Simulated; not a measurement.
# Mn2W2S8, PBEsol with spin-orbit coupling: a self-consistent calculation at fixed positions

Program: an electronic-structure code (development build), plane waves with its own PAW datasets. The cell is a known structure type with other elements put in, at an estimated volume. It was generated, and needn't be a real material.

## Input

Lengths are in Å, energies in eV and positions fractional. Keys for the starting density, mixing and convergence are left out.

```yaml
crystal:
  lattice:
    - [5.894594, 0.0, 0.0]
    - [0.0, 7.029944, 0.0]
    - [-0.12126, 0.0, 6.093533]
  atoms:
    - { symbol: Mn, position: [0.5, 0.6856, 0.25] }
    - { symbol: Mn, position: [0.5, 0.3144, 0.75] }
    - { symbol: W, position: [0.0, 0.18, 0.25] }
    - { symbol: W, position: [0.0, 0.82, 0.75] }
    - { symbol: S, position: [0.211, 0.102, 0.943] }
    - { symbol: S, position: [0.789, 0.102, 0.557] }
    - { symbol: S, position: [0.789, 0.898, 0.057] }
    - { symbol: S, position: [0.211, 0.898, 0.443] }
    - { symbol: S, position: [0.25, 0.374, 0.393] }
    - { symbol: S, position: [0.75, 0.374, 0.107] }
    - { symbol: S, position: [0.75, 0.626, 0.607] }
    - { symbol: S, position: [0.25, 0.626, 0.893] }
kpoints:
  mp_grid: { grid: [3, 3, 3], shift: [0.0, 0.0, 0.5] }
magnetization:
  noncollinear: true
  spin_orbit: true
scf:
  occupations: { method: fermi_dirac, width: 0.027 }
hamiltonian:
  pseudopotentials: { kind: paw_fr }
  xc: pbesol
basis:
  ecutwfc: 420
```

## Result

- Free energy: -35377.2822 eV per cell, -2948.1068 eV per atom (its zero depends on the PAW datasets)
- Energy extrapolated to zero smearing: -35377.2549 eV per cell
- Valence electrons: 106
- k-points at the start of the run: 10
- Spin: spinor wavefunctions, with every site's spin moment under 0.01 μB

Electrons near each atom are the smooth valence density's integral over a sphere (radii in Å: Mn 1.40, W 1.40, S 1.32). The spheres may overlap, only waves up to 11 Å⁻¹ are summed, and the values aren't ionic charges.

| Atom | Electrons |
|---|---|
| Mn 1 | 13.95 |
| Mn 2 | 13.95 |
| W 3 | 12.82 |
| W 4 | 12.82 |
| S 5 | 5.33 |
| S 6 | 5.33 |
| S 7 | 5.33 |
| S 8 | 5.33 |
| S 9 | 5.36 |
| S 10 | 5.36 |
| S 11 | 5.36 |
| S 12 | 5.36 |

Long-wave Fourier components of the smooth valence density, as its integral over the cell times exp(-iG·r), in electrons:

| h k l | d, Å | Re | Im |
|---|---|---|---|
| 0 1 0 | 7.030 | 1.57 | 0.00 |
| 1 0 0 | 5.893 | 1.06 | 0.00 |
| 0 1 1 | 4.604 | 0.47 | 0.00 |
| 0 1 -1 | 4.604 | -0.47 | 0.00 |
| 1 1 0 | 4.516 | 21.5 | 0.00 |
| 1 -1 0 | 4.516 | 21.5 | 0.00 |
| 1 1 -1 | 3.655 | 36.3 | 0.00 |
| 1 -1 -1 | 3.655 | -36.3 | 0.00 |
| 1 1 1 | 3.602 | -35.6 | 0.00 |
| 1 -1 1 | 3.602 | 35.6 | 0.00 |
| 0 2 0 | 3.515 | -23.0 | 0.00 |
| 0 0 2 | 3.047 | -25.2 | 0.00 |
| 0 2 1 | 3.045 | -16.3 | 0.00 |
| 0 2 -1 | 3.045 | 16.3 | 0.00 |

A later search on this cell and these settings reached a state 379 meV per atom lower, so the state above isn't the ground state.
